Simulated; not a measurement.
# CH4, B3LYP: a self-consistent calculation at fixed positions

Program: an electronic-structure code (development build), plane waves with its own PAW datasets. The system is an isolated atom, molecule or cluster in a periodic box.

## Input

Lengths are in Å, energies in eV and positions fractional. Keys for the starting density, mixing and convergence are left out.

```yaml
crystal:
  lattice:
    - [12.586303, 0.0, 0.0]
    - [0.0, 12.544628, 0.0]
    - [0.0, 0.0, 12.221776]
  atoms:
    - { symbol: C, position: [0.505517872, 0.492946109, 0.484092872] }
    - { symbol: H, position: [0.572281894, 0.492052309, 0.443866804] }
    - { symbol: H, position: [0.488026674, 0.570860952, 0.532960388] }
    - { symbol: H, position: [0.427718106, 0.470306351, 0.440475237] }
    - { symbol: H, position: [0.508966374, 0.429139048, 0.559524763] }
kpoints:
  mp_grid: { grid: [1, 1, 1], shift: [0, 0, 0] }
magnetization:
  spin_polarized: false
scf:
  occupations: { method: gaussian, width: 0.1928 }
hamiltonian:
  pseudopotentials: { kind: paw }
  xc: b3lyp
basis:
  ecutwfc: 420
```

## Result

- Free energy: -317.0146 eV per cell, -63.4029 eV per atom (its zero depends on the PAW datasets)
- Valence electrons: 8
- k-points at the start of the run: 1
- Spin: not polarised

Electrons near each atom are the smooth valence density's integral over a sphere (radii in Å: C 1.06, H 0.66). The spheres may overlap, only waves up to 11 Å⁻¹ are summed, and the values aren't ionic charges.

| Atom | Electrons |
|---|---|
| C 1 | 4.45 |
| H 2 | 1.03 |
| H 3 | 0.79 |
| H 4 | 0.80 |
| H 5 | 0.74 |

Long-wave Fourier components of the smooth valence density, as its integral over the cell times exp(-iG·r), in electrons:

| h k l | d, Å | Re | Im |
|---|---|---|---|
| 1 0 0 | 12.586 | -7.59 | 0.12 |
| 0 1 0 | 12.545 | -7.56 | -0.40 |
| 0 0 1 | 12.222 | -7.53 | -0.52 |
| 1 1 0 | 8.885 | 7.18 | 0.25 |
| 1 -1 0 | 8.885 | 7.17 | -0.49 |
| 1 0 1 | 8.768 | 7.14 | 0.34 |
| 1 0 -1 | 8.768 | 7.16 | -0.56 |
| 0 1 1 | 8.754 | 7.10 | 0.90 |
| 0 1 -1 | 8.754 | 7.15 | -0.19 |
| 1 1 1 | 7.187 | -6.75 | -0.66 |
| 1 1 -1 | 7.187 | -6.79 | 0.23 |
| 1 -1 1 | 7.187 | -6.77 | -0.06 |
| 1 -1 -1 | 7.187 | -6.74 | 0.95 |
| 2 0 0 | 6.293 | 6.48 | -0.22 |

This state isn't known to be the ground state.
